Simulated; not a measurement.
# RbIO3, LDA with spin-orbit coupling: a self-consistent calculation at fixed positions

Program: an electronic-structure code (development build), plane waves with its own PAW datasets. The cell matches entry 5910051 of the Crystallography Open Database, at 1.011 times its volume per atom.

## Input

Lengths are in Å, energies in eV and positions fractional. Keys for the starting density, mixing and convergence are left out.

```yaml
crystal:
  lattice:
    - [4.537034, 0.0, 0.0]
    - [0.0, 4.537034, 0.0]
    - [0.0, 0.0, 4.537034]
  atoms:
    - { symbol: Rb, position: [0.0, 0.0, 0.0] }
    - { symbol: I, position: [0.5, 0.5, 0.5] }
    - { symbol: O, position: [0.5, 0.5, 0.0] }
    - { symbol: O, position: [0.0, 0.5, 0.5] }
    - { symbol: O, position: [0.5, 0.0, 0.5] }
kpoints:
  mp_grid: { grid: [4, 4, 4], shift: [0.5, 0.5, 0.5] }
magnetization:
  noncollinear: true
  spin_orbit: true
scf:
  occupations: { method: fermi_dirac }
hamiltonian:
  pseudopotentials: { kind: paw_fr }
  xc: lda
basis:
  ecutwfc: 420
```

## Result

- Free energy: -12190.9280 eV per cell, -2438.1856 eV per atom (its zero depends on the PAW datasets)
- Energy extrapolated to zero smearing: -12190.9252 eV per cell
- Valence electrons: 44
- k-points at the start of the run: 4
- Spin: spinor wavefunctions, with every site's spin moment under 0.01 μB

Electrons near each atom are the smooth valence density's integral over a sphere (radii in Å: Rb 1.40, I 1.40, O 0.95). The spheres may overlap, only waves up to 11 Å⁻¹ are summed, and the values aren't ionic charges.

| Atom | Electrons |
|---|---|
| Rb 1 | 7.44 |
| I 2 | 14.69 |
| O 3 | 5.44 |
| O 4 | 5.44 |
| O 5 | 5.44 |

Long-wave Fourier components of the smooth valence density, as the integral over the cell of the density times exp(-iG·r), in electrons:

| h k l | d, Å | Re | Im |
|---|---|---|---|
| 0 0 1 | 4.537 | -11.9 | 0.00 |
| 0 1 0 | 4.537 | -11.9 | 0.00 |
| 1 0 0 | 4.537 | -11.9 | 0.00 |
| 0 1 1 | 3.208 | 10.2 | 0.00 |
| 0 1 -1 | 3.208 | 10.2 | 0.00 |
| 1 0 1 | 3.208 | 10.2 | 0.00 |
| 1 0 -1 | 3.208 | 10.2 | 0.00 |
| 1 1 0 | 3.208 | 10.2 | 0.00 |
| 1 -1 0 | 3.208 | 10.2 | 0.00 |
| 1 1 1 | 2.619 | 6.57 | 0.00 |
| 1 1 -1 | 2.619 | 6.57 | 0.00 |
| 1 -1 1 | 2.619 | 6.57 | 0.00 |
| 1 -1 -1 | 2.619 | 6.57 | 0.00 |
| 0 0 2 | 2.268 | 20.5 | 0.00 |

This state isn't known to be the ground state.
